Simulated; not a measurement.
# H6Se8, r2SCAN: a self-consistent calculation at fixed positions

Program: an electronic-structure code (development build), plane waves with its own PAW datasets. The cell is a known structure type with other elements put in, at an estimated volume. It was generated, and needn't be a real material.

## Input

Lengths are in Å, energies in eV and positions fractional. Keys for the starting density, mixing and convergence are left out.

```yaml
crystal:
  lattice:
    - [4.480836, 2.587008, 3.508309]
    - [-4.480836, 2.587008, 3.508309]
    - [0.0, -5.174026, 3.508309]
  atoms:
    - { symbol: H, position: [0.223, 0.4129, 0.5461] }
    - { symbol: H, position: [0.5461, 0.223, 0.4129] }
    - { symbol: H, position: [0.4129, 0.5461, 0.223] }
    - { symbol: H, position: [0.777, 0.5871, 0.4539] }
    - { symbol: H, position: [0.4539, 0.777, 0.5871] }
    - { symbol: H, position: [0.5871, 0.4539, 0.777] }
    - { symbol: Se, position: [0.3792, 0.1274, 0.7447] }
    - { symbol: Se, position: [0.7447, 0.3792, 0.1274] }
    - { symbol: Se, position: [0.1274, 0.7447, 0.3792] }
    - { symbol: Se, position: [0.6208, 0.8726, 0.2553] }
    - { symbol: Se, position: [0.2553, 0.6208, 0.8726] }
    - { symbol: Se, position: [0.8726, 0.2553, 0.6208] }
    - { symbol: Se, position: [0.2137, 0.2137, 0.2137] }
    - { symbol: Se, position: [0.7863, 0.7863, 0.7863] }
kpoints:
  mp_grid: { grid: [3, 3, 3], shift: [0.0, 0.0, 0.0] }
magnetization:
  spin_polarized: false
scf:
  occupations: { method: tetrahedron }
  lower_state_search: "off"
hamiltonian:
  pseudopotentials: { kind: paw }
  xc: r2scan
basis:
  ecutwfc: 500
```

## Result

- Free energy: -43904.0108 eV per cell, -3136.0008 eV per atom (its zero depends on the PAW datasets)
- Valence electrons: 134
- k-points at the start of the run: 6
- Spin: not polarised

Electrons near each atom are the smooth valence density's integral over a sphere (radii in Å: H 0.66, Se 1.40). The spheres may overlap, only waves up to 11 Å⁻¹ are summed, and the values aren't ionic charges.

| Atom | Electrons |
|---|---|
| H 1 | 0.43 |
| H 2 | 0.43 |
| H 3 | 0.43 |
| H 4 | 0.43 |
| H 5 | 0.43 |
| H 6 | 0.43 |
| Se 7 | 14.55 |
| Se 8 | 14.55 |
| Se 9 | 14.55 |
| Se 10 | 14.55 |
| Se 11 | 14.55 |
| Se 12 | 14.55 |
| Se 13 | 14.54 |
| Se 14 | 14.54 |

Long-wave Fourier components of the smooth valence density, as its integral over the cell times exp(-iG·r), in electrons:

| h k l | d, Å | Re | Im |
|---|---|---|---|
| 0 0 1 | 6.246 | 1.88 | 0.00 |
| 0 1 0 | 6.246 | 1.88 | 0.00 |
| 1 0 0 | 6.246 | 1.88 | 0.00 |
| 0 1 -1 | 4.481 | -10.1 | 0.00 |
| 1 0 -1 | 4.481 | -10.1 | 0.00 |
| 1 -1 0 | 4.481 | -10.1 | 0.00 |
| 1 0 1 | 4.356 | -12.1 | 0.00 |
| 0 1 1 | 4.356 | -12.1 | 0.00 |
| 1 1 0 | 4.356 | -12.1 | 0.00 |
| 1 1 -1 | 3.641 | 7.44 | 0.00 |
| 1 -1 1 | 3.641 | 7.44 | 0.00 |
| 1 -1 -1 | 3.641 | 7.44 | 0.00 |
| 1 1 1 | 3.508 | -13.9 | 0.00 |
| 0 0 2 | 3.123 | -40.9 | 0.00 |

This state isn't known to be the ground state.
